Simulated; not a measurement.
# Ba2ZnN2, a composed functional: a self-consistent calculation at fixed positions

Program: an electronic-structure code (development build), plane waves with its own PAW datasets. The cell is strained, with displaced atoms. It was generated, and needn't be a real material.

## Input

Lengths are in Å, energies in eV and positions fractional. Keys for the starting density, mixing and convergence are left out.

```yaml
crystal:
  lattice:
    - [0.005724, 4.03668, -0.044089]
    - [4.104115, 0.005724, -0.093657]
    - [2.202161, 2.090516, -6.81286]
  atoms:
    - { symbol: Ba, position: [0.399799, 0.336249, 0.294475] }
    - { symbol: Ba, position: [0.638792, 0.678227, 0.706833] }
    - { symbol: Zn, position: [0.962117, 0.005839, 0.02209] }
    - { symbol: "N", position: [0.146761, 0.15693, 0.727325] }
    - { symbol: "N", position: [0.811342, 0.828276, 0.286919] }
kpoints:
  mp_grid: { grid: [5, 5, 3], shift: [0.5, 0.0, 0.5] }
magnetization:
  spin_polarized: false
scf:
  occupations: { method: cold, width: 0.0623 }
  lower_state_search: "off"
hamiltonian:
  pseudopotentials: { kind: paw }
  xc: { exchange: { b88: 0.38, pbe: 0.62 }, correlation: pbe }
basis:
  ecutwfc: 420
```

## Result

- Free energy: -16010.1217 eV per cell, -3202.0243 eV per atom (its zero depends on the PAW datasets)
- Energy extrapolated to zero smearing: -16010.1217 eV per cell
- Valence electrons: 42
- k-points at the start of the run: 38
- Spin: not polarised

Electrons near each atom are the smooth valence density's integral over a sphere (radii in Å: Ba 1.40, Zn 1.40, N 1.02). The spheres may overlap, only waves up to 11 Å⁻¹ are summed, and the values aren't ionic charges.

| Atom | Electrons |
|---|---|
| Ba 1 | 7.46 |
| Ba 2 | 7.41 |
| Zn 3 | 11.85 |
| N 4 | 4.62 |
| N 5 | 4.78 |

Long-wave Fourier components of the smooth valence density, as its integral over the cell times exp(-iG·r), in electrons:

| h k l | d, Å | Re | Im |
|---|---|---|---|
| 0 0 1 | 6.738 | 4.80 | -1.40 |
| 0 1 1 | 3.973 | 8.39 | -1.31 |
| 1 0 1 | 3.889 | 11.2 | 2.08 |
| 0 1 0 | 3.876 | 8.98 | 0.08 |
| 1 0 0 | 3.844 | 6.04 | 3.66 |
| 0 0 2 | 3.369 | -6.08 | -1.70 |
| 0 1 2 | 3.098 | 8.73 | -2.73 |
| 1 0 2 | 3.034 | 9.82 | -1.45 |
| 1 0 -1 | 2.971 | 7.08 | 1.25 |
| 0 1 -1 | 2.964 | 8.43 | -0.02 |
| 1 1 1 | 2.880 | 20.7 | 0.32 |
| 1 -1 0 | 2.874 | 20.5 | 2.36 |
| 1 1 2 | 2.693 | 7.10 | -0.28 |
| 1 -1 -1 | 2.659 | 6.02 | 2.97 |

This state isn't known to be the ground state.
